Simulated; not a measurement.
# Si3Pr2Au4, PBE: a self-consistent calculation at fixed positions

Program: an electronic-structure code (development build), plane waves with its own PAW datasets. The cell is a crystal's, with a point defect. It was generated, and needn't be a real material.

## Input

Lengths are in Å, energies in eV and positions fractional. Keys for the starting density, mixing and convergence are left out.

```yaml
crystal:
  lattice:
    - [-2.154012, 2.156009, 5.174131]
    - [4.312416, 0.001651, 0.001139]
    - [2.157314, 6.479526, -5.177537]
  atoms:
    - { symbol: Si, position: [0.638241, 0.440336, 0.798219] }
    - { symbol: Si, position: [0.406962, 0.597814, 0.210494] }
    - { symbol: Si, position: [0.898108, 0.654762, 0.685164] }
    - { symbol: Pr, position: [0.982321, 0.906376, 0.004855] }
    - { symbol: Pr, position: [0.478915, 0.984366, 0.51389] }
    - { symbol: Au, position: [0.100916, 0.240437, 0.627407] }
    - { symbol: Au, position: [0.629181, 0.202509, 0.14809] }
    - { symbol: Au, position: [0.339336, 0.80277, 0.875208] }
    - { symbol: Au, position: [0.849645, 0.731055, 0.402774] }
kpoints:
  mp_grid: { grid: [4, 5, 3], shift: [0.0, 0.0, 0.0] }
magnetization:
  spin_polarized: false
scf:
  occupations: { method: fermi_dirac }
  lower_state_search: "off"
hamiltonian:
  pseudopotentials: { kind: paw }
  xc: pbe
basis:
  ecutwfc: 420
```

## Result

- Free energy: -68375.1442 eV per cell, -7597.2382 eV per atom (its zero depends on the PAW datasets)
- Energy extrapolated to zero smearing: -68374.6776 eV per cell
- Valence electrons: 114
- k-points at the start of the run: 31
- Spin: not polarised

Electrons near each atom are the smooth valence density's integral over a sphere (radii in Å: Si 1.40, Pr 1.40, Au 1.40). The spheres may overlap, only waves up to 11 Å⁻¹ are summed, and the values aren't ionic charges.

| Atom | Electrons |
|---|---|
| Si 1 | 3.70 |
| Si 2 | 3.29 |
| Si 3 | 4.23 |
| Pr 4 | 10.41 |
| Pr 5 | 10.37 |
| Au 6 | 17.93 |
| Au 7 | 17.86 |
| Au 8 | 17.92 |
| Au 9 | 17.98 |

Long-wave Fourier components of the smooth valence density, as its integral over the cell times exp(-iG·r), in electrons:

| h k l | d, Å | Re | Im |
|---|---|---|---|
| 0 0 1 | 7.972 | -3.16 | 4.53 |
| 1 0 0 | 5.389 | 0.94 | 3.65 |
| 1 0 -1 | 5.176 | -40.8 | -12.8 |
| 0 0 2 | 3.986 | 11.0 | -3.24 |
| 1 0 1 | 3.984 | 13.8 | 2.47 |
| 0 1 0 | 3.982 | 17.5 | 6.82 |
| 1 -1 -1 | 3.980 | -2.12 | -4.10 |
| 0 1 1 | 3.794 | 2.88 | 3.45 |
| 1 -1 0 | 3.791 | -6.40 | -7.22 |
| 1 0 -2 | 3.735 | 4.48 | 1.81 |
| 1 -1 -2 | 3.368 | -5.04 | -3.85 |
| 0 1 -1 | 3.368 | 6.35 | 1.52 |
| 0 1 2 | 3.052 | -32.7 | 8.00 |
| 1 -1 1 | 3.050 | -30.3 | -2.87 |

This state isn't known to be the ground state.
